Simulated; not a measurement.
# PbPd2Y, a composed functional: a self-consistent calculation at fixed positions

Program: an electronic-structure code (development build), plane waves with its own PAW datasets. The cell matches entry 1523930 of the Crystallography Open Database, at 1.021 times its volume per atom.

## Input

Lengths are in Å, energies in eV and positions fractional. Keys for the starting density, mixing and convergence are left out.

```yaml
crystal:
  lattice:
    - [0.0, 3.417048, 3.417048]
    - [3.417048, 0.0, 3.417048]
    - [3.417048, 3.417048, 0.0]
  atoms:
    - { symbol: Pb, position: [0.0, 0.0, 0.0] }
    - { symbol: Pd, position: [0.25, 0.25, 0.25], spin: 1.0 }
    - { symbol: Pd, position: [0.75, 0.75, 0.75], spin: 1.0 }
    - { symbol: "Y", position: [0.5, 0.5, 0.5] }
kpoints:
  mp_grid: { grid: [3, 3, 3], shift: [0, 0, 0] }
magnetization:
  spin_polarized: true
scf:
  occupations: { method: fermi_dirac }
hamiltonian:
  pseudopotentials: { kind: paw }
  xc:
    exchange: pbe
    correlation: pbe
    exx: { coeff: 0.132, omega: 0.213 }
basis:
  ecutwfc: 420
```

## Result

The hybrid ran on the mesh above. Its free energy and density were then corrected to a 5×5×5 mesh, by adding the change that a PBE run showed between the two meshes.

- Free energy: -29709.6675 eV per cell, -7427.4169 eV per atom (its zero depends on the PAW datasets)
- Valence electrons: 61
- k-points at the start of the run: 4
- Spin: collinear, with every site's spin moment under 0.01 μB

Electrons near each atom are the smooth valence density's integral over a sphere (radii in Å: Pb 1.40, Pd 1.40, Y 1.40). The spheres may overlap, only waves up to 11 Å⁻¹ are summed, and the values aren't ionic charges.

| Atom | Electrons |
|---|---|
| Pb 1 | 12.15 |
| Pd 2 | 17.33 |
| Pd 3 | 17.33 |
| Y 4 | 8.89 |

Long-wave Fourier components of the smooth valence density, as its integral over the cell times exp(-iG·r), in electrons:

| h k l | d, Å | Re | Im |
|---|---|---|---|
| 0 1 0 | 3.946 | 2.69 | 0.00 |
| 1 0 0 | 3.946 | 2.69 | 0.00 |
| 1 1 1 | 3.946 | 2.69 | 0.00 |
| 0 0 1 | 3.946 | 2.69 | 0.00 |
| 0 1 1 | 3.417 | -11.2 | 0.00 |
| 1 0 1 | 3.417 | -11.2 | 0.00 |
| 1 1 0 | 3.417 | -11.2 | 0.00 |
| 1 1 2 | 2.416 | 28.6 | 0.00 |
| 1 2 1 | 2.416 | 28.6 | 0.00 |
| 1 -1 0 | 2.416 | 28.6 | 0.00 |
| 2 1 1 | 2.416 | 28.6 | 0.00 |
| 0 1 -1 | 2.416 | 28.6 | 0.00 |
| 1 0 -1 | 2.416 | 28.6 | 0.00 |
| 1 2 0 | 2.061 | 1.48 | 0.00 |

This state isn't known to be the ground state.
